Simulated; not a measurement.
# Zn2GaCuS4Se, PBE: a self-consistent calculation at fixed positions

Program: an electronic-structure code (development build), plane waves with its own PAW datasets. The cell is a crystal's, with a point defect. It was generated, and needn't be a real material.

## Input

Lengths are in Å, energies in eV and positions fractional. Keys for the starting density, mixing and convergence are left out.

```yaml
crystal:
  lattice:
    - [0.004356, 5.655322, -0.020912]
    - [5.669964, 0.004356, 0.011052]
    - [2.82625, 2.850482, -5.634592]
  atoms:
    - { symbol: Zn, position: [0.757953, 0.252456, 0.500463] }
    - { symbol: Zn, position: [0.255318, 0.752835, 0.496688] }
    - { symbol: Ga, position: [0.997222, 0.011004, 0.995936] }
    - { symbol: Cu, position: [0.493241, 0.495699, 0.994892], spin: 1.0 }
    - { symbol: S, position: [0.626136, 0.634591, 0.252044] }
    - { symbol: S, position: [0.372395, 0.879905, 0.746644] }
    - { symbol: S, position: [0.124601, 0.121637, 0.253964] }
    - { symbol: S, position: [0.885002, 0.361511, 0.74375] }
    - { symbol: Se, position: [0.011838, 0.503139, 0.063115] }
kpoints:
  mp_grid: { grid: [4, 4, 3], shift: [0.5, 0.0, 0.0] }
magnetization:
  spin_polarized: true
scf:
  occupations: { method: fermi_dirac, width: 0.0317 }
hamiltonian:
  pseudopotentials: { kind: paw }
  xc: pbe
total_charge: 2
basis:
  ecutwfc: 420
```

## Result

- Free energy: -26138.8842 eV per cell, -2904.3205 eV per atom (its zero depends on the PAW datasets)
- Energy extrapolated to zero smearing: -26138.8842 eV per cell
- Valence electrons: 94
- k-points at the start of the run: 24
- Spin: collinear, with every site's spin moment under 0.01 μB

Electrons near each atom are the smooth valence density's integral over a sphere (radii in Å: Zn 1.40, Ga 1.40, Cu 1.40, S 1.32, Se 1.40). The spheres may overlap, only waves up to 11 Å⁻¹ are summed, and the values aren't ionic charges.

| Atom | Electrons |
|---|---|
| Zn 1 | 11.14 |
| Zn 2 | 11.00 |
| Ga 3 | 11.82 |
| Cu 4 | 18.19 |
| S 5 | 5.30 |
| S 6 | 5.26 |
| S 7 | 5.33 |
| S 8 | 5.24 |
| Se 9 | 15.14 |

Long-wave Fourier components of the smooth valence density, as its integral over the cell times exp(-iG·r), in electrons:

| h k l | d, Å | Re | Im |
|---|---|---|---|
| 0 0 1 | 5.630 | 20.1 | -4.70 |
| 0 1 0 | 5.072 | -19.1 | -1.06 |
| 1 0 1 | 5.069 | 5.83 | -6.74 |
| 0 1 1 | 5.056 | -17.5 | 4.25 |
| 1 0 0 | 5.039 | 8.01 | -1.75 |
| 1 1 1 | 4.007 | -3.64 | 8.82 |
| 1 -1 0 | 4.001 | -5.30 | 2.85 |
| 1 -1 1 | 3.273 | 31.4 | -5.39 |
| 1 1 2 | 3.268 | 34.6 | 21.7 |
| 1 1 0 | 3.261 | 30.3 | -11.2 |
| 1 -1 -1 | 3.249 | 31.3 | 7.57 |
| 1 0 2 | 3.138 | 1.91 | -9.36 |
| 0 1 -1 | 3.135 | -16.6 | -4.94 |
| 0 1 2 | 3.124 | -13.8 | 6.62 |

This state isn't known to be the ground state.
